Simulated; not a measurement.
# Cd8P, PBE: a self-consistent calculation at fixed positions

Program: an electronic-structure code (development build), plane waves with its own PAW datasets. The system is an isolated atom, molecule or cluster in a periodic box.

## Input

Lengths are in Å, energies in eV and positions fractional. Keys for the starting density, mixing and convergence are left out.

```yaml
crystal:
  lattice:
    - [13.882315, 0.0, 0.0]
    - [0.0, 13.882315, 0.0]
    - [0.0, 0.0, 13.882315]
  atoms:
    - { symbol: Cd, position: [0.5, 0.5, 0.275510265] }
    - { symbol: Cd, position: [0.347003535, 0.411667333, 0.4215061] }
    - { symbol: Cd, position: [0.347003535, 0.588332667, 0.5784939] }
    - { symbol: Cd, position: [0.5, 0.323334665, 0.5784939] }
    - { symbol: Cd, position: [0.5, 0.676665335, 0.4215061] }
    - { symbol: Cd, position: [0.652996465, 0.411667333, 0.4215061] }
    - { symbol: Cd, position: [0.652996465, 0.588332667, 0.5784939] }
    - { symbol: Cd, position: [0.5, 0.5, 0.724489735] }
    - { symbol: P, position: [0.5, 0.5, 0.5] }
kpoints:
  mp_grid: { grid: [1, 1, 1], shift: [0.0, 0.0, 0.0] }
magnetization:
  spin_polarized: true
scf:
  occupations: { method: gaussian, width: 0.1011 }
hamiltonian:
  pseudopotentials: { kind: paw }
  xc: pbe
basis:
  ecutwfc: 420
```

## Result

- Free energy: -66783.7494 eV per cell, -7420.4166 eV per atom (its zero depends on the PAW datasets)
- Energy extrapolated to zero smearing: -66783.7448 eV per cell
- Valence electrons: 165
- k-points at the start of the run: 1
- Spin: collinear
- Total spin moment of the cell: about 0.9 μB

Electrons near each atom are the smooth valence density's integral over a sphere (radii in Å: Cd 1.40, P 1.39). The spheres may overlap, only waves up to 11 Å⁻¹ are summed, and the values aren't ionic charges. The spin moments are the program's own, from other spheres that don't overlap.

| Atom | Electrons | Spin moment, μB |
|---|---|---|
| Cd 1 | 18.63 | 0.00 |
| Cd 2 | 18.63 | 0.08 |
| Cd 3 | 18.63 | 0.08 |
| Cd 4 | 18.63 | -0.07 |
| Cd 5 | 18.63 | -0.07 |
| Cd 6 | 18.63 | 0.08 |
| Cd 7 | 18.63 | 0.08 |
| Cd 8 | 18.63 | 0.00 |
| P 9 | 4.50 | 0.21 |

Long-wave Fourier components of the smooth valence density, as its integral over the cell times exp(-iG·r), in electrons:

| h k l | d, Å | Re | Im |
|---|---|---|---|
| 0 0 1 | 13.882 | -114 | 0.00 |
| 0 1 0 | 13.882 | -128 | 0.00 |
| 1 0 0 | 13.882 | -128 | 0.00 |
| 0 1 1 | 9.816 | 79.9 | 0.00 |
| 0 1 -1 | 9.816 | 85.7 | 0.00 |
| 1 0 1 | 9.816 | 82.8 | 0.00 |
| 1 0 -1 | 9.816 | 82.8 | 0.00 |
| 1 1 0 | 9.816 | 97.1 | 0.00 |
| 1 -1 0 | 9.816 | 97.1 | 0.00 |
| 1 1 1 | 8.015 | -62.3 | 0.00 |
| 1 1 -1 | 8.015 | -51.8 | 0.00 |
| 1 -1 1 | 8.015 | -51.8 | 0.00 |
| 1 -1 -1 | 8.015 | -62.3 | 0.00 |
| 0 0 2 | 6.941 | 30.0 | 0.00 |

This state isn't known to be the ground state.
